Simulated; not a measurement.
# DyNi2Sn, PBE +U: a self-consistent calculation at fixed positions

Program: an electronic-structure code (development build), plane waves with its own PAW datasets. The cell is a known structure type with other elements put in, then strained and with its atoms displaced. It was generated, and needn't be a real material.

## Input

Lengths are in Å, energies in eV and positions fractional. Keys for the starting density, mixing and convergence are left out.

```yaml
crystal:
  lattice:
    - [0.056618, 3.261399, 3.229173]
    - [3.319433, 0.03579, 3.250001]
    - [3.323181, 3.285975, 0.032042]
  atoms:
    - { symbol: Dy, position: [0.516159, 0.492166, 0.492777], spin: 5.0 }
    - { symbol: Ni, position: [0.243935, 0.225407, 0.28567], spin: 2.0 }
    - { symbol: Ni, position: [0.774119, 0.747725, 0.723119], spin: 2.0 }
    - { symbol: Sn, position: [0.009243, 0.001502, 0.003665], spin: 0.0 }
kpoints:
  mp_grid: { grid: [5, 5, 5], shift: [0.0, 0.5, 0.0] }
magnetization:
  spin_polarized: true
scf:
  occupations: { method: fermi_dirac }
hamiltonian:
  pseudopotentials: { kind: paw }
  xc: pbe
  hubbard:
    projectors: all-electron-ortho-atomic
    sites: [{ species: Dy, l: f, u_eff: 6.26 }]
basis:
  ecutwfc: 420
```

## Result

- Free energy: -28310.1871 eV per cell, -7077.5468 eV per atom (its zero depends on the PAW datasets)
- Energy extrapolated to zero smearing: -28310.1393 eV per cell
- Valence electrons: 70
- k-points at the start of the run: 63
- Spin: collinear
- Total spin moment of the cell: about 5.1 μB

Electrons near each atom are the smooth valence density's integral over a sphere (radii in Å: Dy 1.40, Ni 1.38, Sn 1.40). The spheres may overlap, only waves up to 11 Å⁻¹ are summed, and the values aren't ionic charges. The spin moments are the program's own, from other spheres that don't overlap.

| Atom | Electrons | Spin moment, μB |
|---|---|---|
| Dy 1 | 17.91 | 5.02 |
| Ni 2 | 17.56 | 0.00 |
| Ni 3 | 17.56 | 0.00 |
| Sn 4 | 12.36 | -0.01 |

Eigenvalues of the Hubbard occupation matrices (spin up; spin down):

- Dy 1 4f: 1.00 1.00 1.00 1.00 1.00 1.00 1.00; 0.01 0.01 0.01 0.01 0.01 1.00 1.00

Long-wave Fourier components of the smooth valence density, as its integral over the cell times exp(-iG·r), in electrons:

| h k l | d, Å | Re | Im |
|---|---|---|---|
| 1 1 1 | 3.808 | -3.87 | -0.78 |
| 0 0 1 | 3.759 | -10.6 | -0.72 |
| 0 1 0 | 3.754 | -2.64 | -0.62 |
| 1 0 0 | 3.722 | -1.86 | 0.74 |
| 0 1 1 | 3.292 | -6.13 | -0.63 |
| 1 0 1 | 3.255 | -6.19 | 0.93 |
| 1 1 0 | 3.223 | -6.07 | -2.05 |
| 1 1 2 | 2.336 | 39.3 | -0.96 |
| 1 2 1 | 2.322 | 39.6 | 1.78 |
| 2 1 1 | 2.294 | 39.1 | -3.29 |
| 1 -1 0 | 2.294 | 38.9 | -5.06 |
| 0 1 -1 | 2.287 | 38.3 | 2.63 |
| 1 0 -1 | 2.285 | 38.1 | -2.30 |
| 1 2 2 | 1.999 | -6.59 | -1.57 |

This state isn't known to be the ground state. An open f shell has many self-consistent states, and a run often ends in a higher one.
